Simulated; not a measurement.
# Pd2Cd2, r2SCAN: a self-consistent calculation at fixed positions

Program: an electronic-structure code (development build), plane waves with its own PAW datasets. The cell is a known structure type with other elements put in, then strained and with its atoms displaced. It was generated, and needn't be a real material.

## Input

Lengths are in Å, energies in eV and positions fractional. Keys for the starting density, mixing and convergence are left out.

```yaml
crystal:
  lattice:
    - [0.013541, 3.243626, 3.210097]
    - [3.253678, -0.020498, 3.244137]
    - [3.218891, 3.242879, 0.014289]
  atoms:
    - { symbol: Pd, position: [0.029846, 0.061131, 0.952958] }
    - { symbol: Cd, position: [0.266476, 0.225689, 0.235751] }
    - { symbol: Cd, position: [0.775203, 0.693531, 0.812171] }
    - { symbol: Pd, position: [0.595361, 0.455775, 0.548761] }
kpoints:
  mp_grid: { grid: [5, 5, 5], shift: [0.0, 0.0, 0.0] }
magnetization:
  spin_polarized: false
scf:
  occupations: { method: fermi_dirac, width: 0.0143 }
  lower_state_search: "off"
hamiltonian:
  pseudopotentials: { kind: paw }
  xc: r2scan
basis:
  ecutwfc: 500
```

## Result

- Free energy: -30508.5269 eV per cell, -7627.1317 eV per atom (its zero depends on the PAW datasets)
- Energy extrapolated to zero smearing: -30508.5257 eV per cell
- Valence electrons: 76
- k-points at the start of the run: 63
- Spin: not polarised

Electrons near each atom are the smooth valence density's integral over a sphere (radii in Å: Pd 1.40, Cd 1.40). The spheres may overlap, only waves up to 11 Å⁻¹ are summed, and the values aren't ionic charges.

| Atom | Electrons |
|---|---|
| Pd 1 | 17.49 |
| Cd 2 | 19.00 |
| Cd 3 | 19.02 |
| Pd 4 | 17.47 |

Long-wave Fourier components of the smooth valence density, as its integral over the cell times exp(-iG·r), in electrons:

| h k l | d, Å | Re | Im |
|---|---|---|---|
| 0 1 0 | 3.769 | -3.46 | -9.66 |
| 1 1 1 | 3.737 | -2.98 | 4.42 |
| 1 0 0 | 3.716 | 2.96 | 5.02 |
| 0 0 1 | 3.715 | 7.20 | 6.95 |
| 1 0 1 | 3.253 | -6.25 | -0.85 |
| 0 1 1 | 3.229 | -3.12 | -4.35 |
| 1 1 0 | 3.220 | -5.83 | -14.1 |
| 1 -1 0 | 2.299 | 34.4 | -13.2 |
| 1 2 1 | 2.297 | 36.4 | -3.75 |
| 0 1 -1 | 2.295 | 33.1 | 7.29 |
| 1 1 2 | 2.284 | 33.5 | -10.5 |
| 2 1 1 | 2.282 | 31.7 | -15.7 |
| 1 0 -1 | 2.263 | 37.0 | -6.21 |
| 1 -1 1 | 1.968 | 9.30 | 6.83 |

This state isn't known to be the ground state.
